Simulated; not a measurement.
# Pt4Cd2Se6, a composed functional: a self-consistent calculation at fixed positions

Program: an electronic-structure code (development build), plane waves with its own PAW datasets. The cell is a known structure type with other elements put in, then strained and with its atoms displaced. It was generated, and needn't be a real material.

## Input

Lengths are in Å, energies in eV and positions fractional. Keys for the starting density, mixing and convergence are left out.

```yaml
crystal:
  lattice:
    - [7.453823, -0.008344, 0.028336]
    - [-0.008344, 7.426247, 0.020231]
    - [0.020422, 0.014581, 5.369524]
  atoms:
    - { symbol: Pt, position: [0.994208, 0.997256, 0.015112] }
    - { symbol: Pt, position: [0.484166, 0.024859, 0.997081] }
    - { symbol: Pt, position: [0.022745, 0.538535, 0.97246] }
    - { symbol: Pt, position: [0.509221, 0.43444, 0.000528] }
    - { symbol: Cd, position: [0.282391, 0.673192, 0.355726] }
    - { symbol: Cd, position: [0.656867, 0.312814, 0.688576] }
    - { symbol: Se, position: [0.860132, 0.187259, 0.225286] }
    - { symbol: Se, position: [0.811472, 0.636777, 0.262651] }
    - { symbol: Se, position: [0.332513, 0.199597, 0.30104] }
    - { symbol: Se, position: [0.174163, 0.79789, 0.774971] }
    - { symbol: Se, position: [0.59036, 0.830442, 0.771364] }
    - { symbol: Se, position: [0.179383, 0.355134, 0.708902] }
kpoints:
  mp_grid: { grid: [3, 3, 4], shift: [0.0, 0.0, 0.5] }
magnetization:
  spin_polarized: false
scf:
  occupations: { method: methfessel_paxton, width: 0.0105 }
  lower_state_search: "off"
hamiltonian:
  pseudopotentials: { kind: paw }
  xc:
    exchange: { pbe: { weight: 1.0, kappa: 1.057, mu: 0.1427 } }
    correlation: lyp
basis:
  ecutwfc: 420
```

## Result

- Free energy: -98505.4226 eV per cell, -8208.7852 eV per atom (its zero depends on the PAW datasets)
- Energy extrapolated to zero smearing: -98505.4226 eV per cell
- Valence electrons: 208
- k-points at the start of the run: 18
- Spin: not polarised

Electrons near each atom are the smooth valence density's integral over a sphere (radii in Å: Pt 1.40, Cd 1.40, Se 1.40). The spheres may overlap, only waves up to 11 Å⁻¹ are summed, and the values aren't ionic charges.

| Atom | Electrons |
|---|---|
| Pt 1 | 17.21 |
| Pt 2 | 17.31 |
| Pt 3 | 17.10 |
| Pt 4 | 16.98 |
| Cd 5 | 18.59 |
| Cd 6 | 18.97 |
| Se 7 | 15.37 |
| Se 8 | 14.89 |
| Se 9 | 14.98 |
| Se 10 | 15.16 |
| Se 11 | 15.39 |
| Se 12 | 15.03 |

Long-wave Fourier components of the smooth valence density, as its integral over the cell times exp(-iG·r), in electrons:

| h k l | d, Å | Re | Im |
|---|---|---|---|
| 1 0 0 | 7.454 | -5.65 | -11.4 |
| 0 1 0 | 7.426 | -10.9 | -6.76 |
| 0 0 1 | 5.369 | 40.4 | 3.99 |
| 1 -1 0 | 5.267 | -17.5 | -9.13 |
| 1 1 0 | 5.255 | 8.10 | 13.7 |
| 1 0 1 | 4.372 | 8.49 | -2.49 |
| 0 1 1 | 4.362 | 9.40 | -1.39 |
| 1 0 -1 | 4.341 | 3.43 | 20.4 |
| 0 1 -1 | 4.340 | 15.0 | 1.10 |
| 1 1 1 | 3.773 | -8.42 | 4.72 |
| 1 -1 1 | 3.763 | -0.25 | -20.9 |
| 1 -1 -1 | 3.757 | 6.44 | 4.20 |
| 1 1 -1 | 3.738 | -0.13 | 4.84 |
| 2 0 0 | 3.727 | 3.65 | -9.14 |

This state isn't known to be the ground state.
